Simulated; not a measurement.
# Hg4Nd2, r2SCAN +U: a self-consistent calculation at fixed positions

Program: an electronic-structure code (development build), plane waves with its own PAW datasets. The cell matches entry 1523874 of the Crystallography Open Database, at 0.981 times its volume per atom.

## Input

Lengths are in Å, energies in eV and positions fractional. Keys for the starting density, mixing and convergence are left out.

```yaml
crystal:
  lattice:
    - [2.43631381, 4.21982071, 0.0]
    - [7.30894143, -4.21982071, 0.0]
    - [0.0, 0.0, 3.49748149]
  atoms:
    - { symbol: Hg, position: [0.0, 0.3333, 0.46] }
    - { symbol: Hg, position: [0.5, 0.8333, 0.46] }
    - { symbol: Hg, position: [0.0, 0.6667, 0.54] }
    - { symbol: Hg, position: [0.5, 0.1667, 0.54] }
    - { symbol: Nd, position: [0.0, 0.0, 0.0], spin: 3.0 }
    - { symbol: Nd, position: [0.5, 0.5, 0.0], spin: -3.0 }
kpoints:
  mp_grid: { grid: [4, 2, 5], shift: [0.0, 0.5, 0.0] }
magnetization:
  spin_polarized: true
scf:
  occupations: { method: fermi_dirac }
hamiltonian:
  pseudopotentials: { kind: paw }
  xc: r2scan
  hubbard: { projectors: atomic, sites: [{ species: Nd, l: f, u_eff: 3.64 }] }
basis:
  ecutwfc: 500
```

## Result

- Free energy: -70004.1229 eV per cell, -11667.3538 eV per atom (its zero depends on the PAW datasets)
- Energy extrapolated to zero smearing: -70004.0552 eV per cell
- Valence electrons: 108
- k-points at the start of the run: 20 (the crystal's symmetry wasn't imposed)
- Spin: collinear
- Total spin moment of the cell: about 0.0 μB

Electrons near each atom are the smooth valence density's integral over a sphere (radii in Å: Hg 1.40, Nd 1.40). The spheres may overlap, only waves up to 11 Å⁻¹ are summed, and the values aren't ionic charges. The spin moments are the program's own, from other spheres that don't overlap.

| Atom | Electrons | Spin moment, μB |
|---|---|---|
| Hg 1 | 18.76 | 0.00 |
| Hg 2 | 18.76 | 0.00 |
| Hg 3 | 18.76 | 0.00 |
| Hg 4 | 18.76 | 0.00 |
| Nd 5 | 11.45 | 3.22 |
| Nd 6 | 11.45 | -3.22 |

Long-wave Fourier components of the smooth valence density, as the integral over the cell of the density times exp(-iG·r), in electrons:

| h k l | d, Å | Re | Im |
|---|---|---|---|
| 1 -1 0 | 4.220 | -13.0 | 0.00 |
| 1 1 0 | 4.220 | -13.0 | 0.00 |
| 0 2 0 | 4.220 | -13.1 | 0.00 |
| 0 0 1 | 3.498 | -39.1 | 0.00 |
| 1 -1 1 | 2.693 | 42.8 | 0.00 |
| 1 -1 -1 | 2.693 | 23.2 | 0.00 |
| 1 1 1 | 2.693 | 23.2 | 0.00 |
| 1 1 -1 | 2.693 | 42.8 | 0.00 |
| 0 2 1 | 2.693 | 42.8 | 0.00 |
| 0 2 -1 | 2.693 | 23.2 | 0.00 |
| 1 -3 0 | 2.436 | 49.9 | 0.00 |
| 2 0 0 | 2.436 | 50.0 | 0.00 |
| 1 3 0 | 2.436 | 49.9 | 0.00 |
| 2 -2 0 | 2.110 | -9.57 | 0.00 |

This state isn't known to be the ground state. An open f shell has many self-consistent states, and a run often ends in a higher one.
